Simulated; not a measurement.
# Tb2Li8, a composed functional: a self-consistent calculation at fixed positions

Program: an electronic-structure code (development build), plane waves with its own PAW datasets. The cell is disordered. It was generated, and needn't be a real material.

## Input

Lengths are in Å, energies in eV and positions fractional. Keys for the starting density, mixing and convergence are left out.

```yaml
crystal:
  lattice:
    - [5.422245, -0.16817, 1.017525]
    - [0.379151, 6.163015, 0.104651]
    - [-0.015996, -0.374854, 5.830667]
  atoms:
    - { symbol: Tb, position: [0.270245, 0.568964, 0.063] }
    - { symbol: Tb, position: [0.58985, 0.145569, 0.759635] }
    - { symbol: Li, position: [0.072509, 0.023022, 0.871204] }
    - { symbol: Li, position: [0.663641, 0.853631, 0.180042] }
    - { symbol: Li, position: [0.735884, 0.683504, 0.771995] }
    - { symbol: Li, position: [0.10363, 0.449348, 0.573101] }
    - { symbol: Li, position: [0.389471, 0.762057, 0.55616] }
    - { symbol: Li, position: [0.872623, 0.229968, 0.297164] }
    - { symbol: Li, position: [0.318128, 0.132729, 0.319816] }
    - { symbol: Li, position: [0.987352, 0.863732, 0.433428] }
kpoints:
  mp_grid: { grid: [4, 3, 3], shift: [0.5, 0.5, 0.0] }
magnetization:
  spin_polarized: false
scf:
  occupations: { method: fermi_dirac }
  lower_state_search: "off"
hamiltonian:
  pseudopotentials: { kind: paw }
  xc:
    exchange: { pbe: { weight: 1.0, kappa: 1.068, mu: 0.2762 } }
    correlation: pbe
basis:
  ecutwfc: 420
```

## Result

- Free energy: -21674.4372 eV per cell, -2167.4437 eV per atom (its zero depends on the PAW datasets)
- Energy extrapolated to zero smearing: -21673.8226 eV per cell
- Valence electrons: 62
- k-points at the start of the run: 18
- Spin: not polarised

Electrons near each atom are the smooth valence density's integral over a sphere (radii in Å: Tb 1.40, Li 1.40). The spheres may overlap, only waves up to 11 Å⁻¹ are summed, and the values aren't ionic charges.

| Atom | Electrons |
|---|---|
| Tb 1 | 16.86 |
| Tb 2 | 16.88 |
| Li 3 | 2.69 |
| Li 4 | 2.75 |
| Li 5 | 2.77 |
| Li 6 | 2.71 |
| Li 7 | 2.78 |
| Li 8 | 2.66 |
| Li 9 | 2.74 |
| Li 10 | 2.80 |

Long-wave Fourier components of the smooth valence density, as its integral over the cell times exp(-iG·r), in electrons:

| h k l | d, Å | Re | Im |
|---|---|---|---|
| 0 1 0 | 6.163 | -0.26 | -2.81 |
| 0 0 1 | 5.735 | 10.2 | 8.20 |
| 1 0 0 | 5.421 | -11.4 | -7.11 |
| 1 0 1 | 4.364 | -15.9 | -20.1 |
| 0 1 -1 | 4.317 | -20.0 | -6.13 |
| 1 1 0 | 4.159 | 4.09 | 22.7 |
| 0 1 1 | 4.089 | 0.22 | 13.9 |
| 1 -1 0 | 3.987 | -14.0 | 10.7 |
| 1 0 -1 | 3.619 | 7.71 | 0.92 |
| 1 -1 1 | 3.573 | 8.63 | 1.10 |
| 1 1 1 | 3.549 | -1.27 | 6.87 |
| 1 1 -1 | 3.210 | 12.8 | 12.6 |
| 0 2 0 | 3.082 | 2.17 | -19.6 |
| 1 -1 -1 | 3.039 | -10.3 | 17.4 |

This state isn't known to be the ground state.
